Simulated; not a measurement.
# TbIr3Ga2H3LiEu, r2SCAN: a self-consistent calculation at fixed positions

Program: an electronic-structure code (development build), plane waves with its own PAW datasets. The cell is a stack of two films. It was generated, and needn't be a real material.

## Input

Lengths are in Å, energies in eV and positions fractional. Keys for the starting density, mixing and convergence are left out.

```yaml
crystal:
  lattice:
    - [4.684876, -0.050964, 0.169958]
    - [0.036834, -3.428426, -0.03563]
    - [0.344516, 0.099931, 9.623037]
  atoms:
    - { symbol: Tb, position: [0.264844, 0.339174, 0.093209] }
    - { symbol: Ir, position: [0.76171, 0.815175, 0.103559] }
    - { symbol: Ir, position: [0.483303, 0.817811, 0.404548] }
    - { symbol: Ir, position: [0.02381, 0.850033, 0.390824] }
    - { symbol: Ga, position: [0.264024, 0.33126, 0.504978] }
    - { symbol: Ga, position: [0.786784, 0.324724, 0.299433] }
    - { symbol: H, position: [0.459415, 0.231088, 0.710715] }
    - { symbol: H, position: [0.942937, 0.15628, 0.868993] }
    - { symbol: H, position: [0.939932, 0.6712, 0.728601] }
    - { symbol: Li, position: [0.912001, 0.223696, 0.719322] }
    - { symbol: Eu, position: [0.432192, 0.699515, 0.861482] }
kpoints:
  mp_grid: { grid: [4, 5, 2], shift: [0.0, 0.0, 0.5] }
magnetization:
  spin_polarized: false
scf:
  occupations: { method: fermi_dirac, width: 0.0118 }
  lower_state_search: standard
hamiltonian:
  pseudopotentials: { kind: paw }
  xc: r2scan
basis:
  ecutwfc: 500
```

## Result

- Free energy: -62399.0865 eV per cell, -5672.6442 eV per atom (its zero depends on the PAW datasets)
- Energy extrapolated to zero smearing: -62399.0848 eV per cell
- Valence electrons: 119
- k-points at the start of the run: 20
- Spin: not polarised

Electrons near each atom are the smooth valence density's integral over a sphere (radii in Å: Tb 1.40, Ir 1.40, Ga 1.40, H 0.66, Li 1.40, Eu 1.40). The spheres may overlap, only waves up to 11 Å⁻¹ are summed, and the values aren't ionic charges.

| Atom | Electrons |
|---|---|
| Tb 1 | 17.09 |
| Ir 2 | 16.07 |
| Ir 3 | 17.02 |
| Ir 4 | 16.94 |
| Ga 5 | 13.18 |
| Ga 6 | 13.30 |
| H 7 | 0.66 |
| H 8 | 0.61 |
| H 9 | 0.66 |
| Li 10 | 3.32 |
| Eu 11 | 14.94 |

Long-wave Fourier components of the smooth valence density, as its integral over the cell times exp(-iG·r), in electrons:

| h k l | d, Å | Re | Im |
|---|---|---|---|
| 0 0 1 | 9.602 | -4.27 | -32.8 |
| 0 0 2 | 4.801 | 13.3 | 16.9 |
| 1 0 0 | 4.675 | -7.92 | -8.69 |
| 1 0 1 | 4.328 | 4.07 | -4.13 |
| 1 0 -1 | 4.088 | -16.6 | 13.8 |
| 1 0 2 | 3.478 | -4.61 | -27.8 |
| 0 1 0 | 3.427 | -3.11 | 9.26 |
| 0 1 -1 | 3.251 | -4.96 | 5.26 |
| 1 0 -2 | 3.235 | -4.98 | -13.0 |
| 0 1 1 | 3.206 | -8.03 | -2.02 |
| 0 0 3 | 3.201 | -8.10 | -32.4 |
| 0 1 -2 | 2.819 | 20.7 | -3.96 |
| 1 1 0 | 2.795 | -6.78 | 0.69 |
| 0 1 2 | 2.761 | -19.2 | 8.37 |

This state isn't known to be the ground state.
